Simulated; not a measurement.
# SeEu, BLYP: a self-consistent calculation at fixed positions

Program: an electronic-structure code (development build), plane waves with its own PAW datasets. The cell is strained, with displaced atoms. It was generated, and needn't be a real material.

## Input

Lengths are in Å, energies in eV and positions fractional. Keys for the starting density, mixing and convergence are left out.

```yaml
crystal:
  lattice:
    - [0.014121, 3.117081, 3.1079]
    - [3.132643, 0.012382, 3.109639]
    - [3.118089, 3.104266, 0.026936]
  atoms:
    - { symbol: Se, position: [0.500929, 0.519019, 0.526187] }
    - { symbol: Eu, position: [0.044425, 0.950944, 0.002944] }
kpoints:
  mp_grid: { grid: [5, 5, 5], shift: [0.0, 0.5, 0.0] }
magnetization:
  spin_polarized: true
scf:
  occupations: { method: gaussian, width: 0.1141 }
hamiltonian:
  pseudopotentials: { kind: paw }
  xc: blyp
basis:
  ecutwfc: 420
```

## Result

- Free energy: -14271.6716 eV per cell, -7135.8358 eV per atom (its zero depends on the PAW datasets)
- Energy extrapolated to zero smearing: -14271.6706 eV per cell
- Valence electrons: 33
- k-points at the start of the run: 63
- Spin: collinear
- Total spin moment of the cell: about 7.0 μB

Electrons near each atom are the smooth valence density's integral over a sphere (radii in Å: Se 1.40, Eu 1.40). The spheres may overlap, only waves up to 11 Å⁻¹ are summed, and the values aren't ionic charges. The spin moments are the program's own, from other spheres that don't overlap.

| Atom | Electrons | Spin moment, μB |
|---|---|---|
| Se 1 | 15.16 | -0.04 |
| Eu 2 | 14.82 | 6.77 |

Long-wave Fourier components of the smooth valence density, as its integral over the cell times exp(-iG·r), in electrons:

| h k l | d, Å | Re | Im |
|---|---|---|---|
| 1 1 1 | 3.607 | -0.48 | 3.63 |
| 0 1 0 | 3.588 | -1.44 | 4.87 |
| 1 0 0 | 3.585 | -1.44 | -3.02 |
| 0 0 1 | 3.566 | -0.84 | 1.79 |
| 0 1 1 | 3.118 | 20.5 | -0.29 |
| 1 0 1 | 3.104 | 20.7 | -4.85 |
| 1 1 0 | 3.095 | 21.2 | -1.12 |
| 1 2 1 | 2.207 | 14.5 | -1.21 |
| 2 1 1 | 2.201 | 14.9 | -4.33 |
| 1 -1 0 | 2.200 | 14.3 | -2.89 |
| 1 1 2 | 2.200 | 14.6 | -3.79 |
| 1 0 -1 | 2.187 | 15.0 | -0.44 |
| 0 1 -1 | 2.183 | 15.0 | 2.59 |
| 1 2 2 | 1.884 | -0.83 | 5.56 |

This state isn't known to be the ground state.
